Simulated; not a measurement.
# B2Cl6, PBE: a self-consistent calculation at fixed positions

Program: an electronic-structure code (development build), plane waves with its own PAW datasets. The cell matches entry 1511049 of the Crystallography Open Database, at 0.986 times its volume per atom.

## Input

Lengths are in Å, energies in eV and positions fractional. Keys for the starting density, mixing and convergence are left out.

```yaml
crystal:
  lattice:
    - [6.110108, 0.0, 0.0]
    - [-3.055054, 5.291513, 0.0]
    - [0.0, 0.0, 6.570854]
  atoms:
    - { symbol: B, position: [0.3333, 0.6667, 0.25] }
    - { symbol: B, position: [0.6666, 0.3333, 0.75] }
    - { symbol: Cl, position: [0.3333, 0.0, 0.25] }
    - { symbol: Cl, position: [0.3333, 0.3333, 0.75] }
    - { symbol: Cl, position: [0.0, 0.3333, 0.25] }
    - { symbol: Cl, position: [0.6667, 0.0, 0.75] }
    - { symbol: Cl, position: [0.6667, 0.6667, 0.25] }
    - { symbol: Cl, position: [0.0, 0.6667, 0.75] }
kpoints:
  mp_grid: { grid: [4, 4, 3], shift: [0.0, 0.0, 0.5] }
magnetization:
  spin_polarized: false
scf:
  occupations: { method: fermi_dirac }
  lower_state_search: "off"
hamiltonian:
  pseudopotentials: { kind: paw }
  xc: pbe
basis:
  ecutwfc: 420
```

## Result

- Free energy: -6791.9064 eV per cell, -848.9883 eV per atom (its zero depends on the PAW datasets)
- Energy extrapolated to zero smearing: -6791.9064 eV per cell
- Valence electrons: 48
- k-points at the start of the run: 20
- Spin: not polarised

Electrons near each atom are the smooth valence density's integral over a sphere (radii in Å: B 1.15, Cl 1.28). The spheres may overlap, only waves up to 11 Å⁻¹ are summed, and the values aren't ionic charges.

| Atom | Electrons |
|---|---|
| B 1 | 2.31 |
| B 2 | 2.31 |
| Cl 3 | 6.11 |
| Cl 4 | 6.11 |
| Cl 5 | 6.11 |
| Cl 6 | 6.11 |
| Cl 7 | 6.11 |
| Cl 8 | 6.11 |

Long-wave Fourier components of the smooth valence density, as its integral over the cell times exp(-iG·r), in electrons:

| h k l | d, Å | Re | Im |
|---|---|---|---|
| 0 1 0 | 5.292 | -2.01 | 0.00 |
| 1 0 0 | 5.292 | -2.01 | 0.00 |
| 1 -1 0 | 5.292 | -2.01 | 0.00 |
| 0 1 1 | 4.121 | 2.93 | 0.00 |
| 0 1 -1 | 4.121 | -2.93 | 0.00 |
| 1 0 1 | 4.121 | -2.93 | 0.00 |
| 1 0 -1 | 4.121 | 2.93 | 0.00 |
| 1 -1 1 | 4.121 | 2.93 | 0.00 |
| 1 -1 -1 | 4.121 | -2.93 | 0.00 |
| 0 0 2 | 3.285 | -25.7 | 0.00 |
| 1 1 0 | 3.055 | -8.49 | 0.00 |
| 1 -2 0 | 3.055 | -8.49 | 0.00 |
| 2 -1 0 | 3.055 | -8.49 | 0.00 |
| 0 1 2 | 2.791 | 1.10 | 0.00 |

This state isn't known to be the ground state.
